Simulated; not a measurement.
# P8Cu4, r2SCAN +U: a self-consistent calculation at fixed positions

Program: an electronic-structure code (development build), plane waves with its own PAW datasets. The cell matches entry 1541349 of the Crystallography Open Database, at 0.975 times its volume per atom.

## Input

Lengths are in Å, energies in eV and positions fractional. Keys for the starting density, mixing and convergence are left out.

```yaml
crystal:
  lattice:
    - [5.75358045, 0.0, 0.0]
    - [0.0, 4.76688404, 0.0]
    - [-2.87730588, 0.0, 6.88516752]
  atoms:
    - { symbol: P, position: [0.4066, 0.1147, 0.5805] }
    - { symbol: P, position: [0.5934, 0.6147, 0.9195] }
    - { symbol: P, position: [0.5934, 0.8853, 0.4195] }
    - { symbol: P, position: [0.4066, 0.3853, 0.0805] }
    - { symbol: Cu, position: [0.1435, 0.4605, 0.4158] }
    - { symbol: Cu, position: [0.8565, 0.9605, 0.0842] }
    - { symbol: Cu, position: [0.8565, 0.5395, 0.5842] }
    - { symbol: Cu, position: [0.1435, 0.0395, 0.9158] }
    - { symbol: P, position: [0.2493, 0.7788, 0.6989] }
    - { symbol: P, position: [0.7507, 0.2788, 0.8011] }
    - { symbol: P, position: [0.7507, 0.2212, 0.3011] }
    - { symbol: P, position: [0.2493, 0.7212, 0.1989] }
kpoints:
  mp_grid: { grid: [4, 4, 3], shift: [0.0, 0.5, 0.0] }
magnetization:
  spin_polarized: false
scf:
  occupations: { method: fermi_dirac, width: 0.0419 }
  lower_state_search: "off"
hamiltonian:
  pseudopotentials: { kind: paw }
  xc: r2scan
  hubbard:
    projectors: atomic
    sites: [{ species: Cu, l: d, u: 3.58, j: 0.91 }]
basis:
  ecutwfc: 500
```

## Result

- Free energy: -32599.5248 eV per cell, -2716.6271 eV per atom (its zero depends on the PAW datasets)
- Energy extrapolated to zero smearing: -32599.5248 eV per cell
- Valence electrons: 116
- k-points at the start of the run: 14
- Spin: not polarised

Electrons near each atom are the smooth valence density's integral over a sphere (radii in Å: P 1.39, Cu 1.40). The spheres may overlap, only waves up to 11 Å⁻¹ are summed, and the values aren't ionic charges.

| Atom | Electrons |
|---|---|
| P 1 | 5.04 |
| P 2 | 5.04 |
| P 3 | 5.04 |
| P 4 | 5.04 |
| Cu 5 | 18.87 |
| Cu 6 | 18.87 |
| Cu 7 | 18.87 |
| Cu 8 | 18.87 |
| P 9 | 4.94 |
| P 10 | 4.94 |
| P 11 | 4.94 |
| P 12 | 4.94 |

Eigenvalues of the Hubbard occupation matrices (for one spin):

- Cu 5 3d: 0.98 0.99 0.99 0.99 0.99
- Cu 6 3d: 0.98 0.99 0.99 0.99 0.99
- Cu 7 3d: 0.98 0.99 0.99 0.99 0.99
- Cu 8 3d: 0.98 0.99 0.99 0.99 0.99

Long-wave Fourier components of the smooth valence density, as its integral over the cell times exp(-iG·r), in electrons:

| h k l | d, Å | Re | Im |
|---|---|---|---|
| 1 0 0 | 5.309 | 31.1 | 0.00 |
| 0 1 1 | 3.919 | 46.4 | 0.00 |
| 0 1 -1 | 3.919 | 46.4 | 0.00 |
| 1 0 -2 | 3.588 | -17.9 | 0.00 |
| 1 1 -1 | 3.547 | 10.0 | 0.00 |
| 1 -1 -1 | 3.547 | 10.0 | 0.00 |
| 1 1 0 | 3.547 | -6.22 | 0.00 |
| 1 -1 0 | 3.547 | 6.22 | 0.00 |
| 0 0 2 | 3.443 | 27.8 | 0.00 |
| 1 1 -2 | 2.867 | -22.2 | 0.00 |
| 1 -1 -2 | 2.867 | 22.2 | 0.00 |
| 1 1 1 | 2.867 | 57.5 | 0.00 |
| 1 -1 1 | 2.867 | 57.5 | 0.00 |
| 0 1 2 | 2.791 | 12.3 | 0.00 |

This state isn't known to be the ground state.
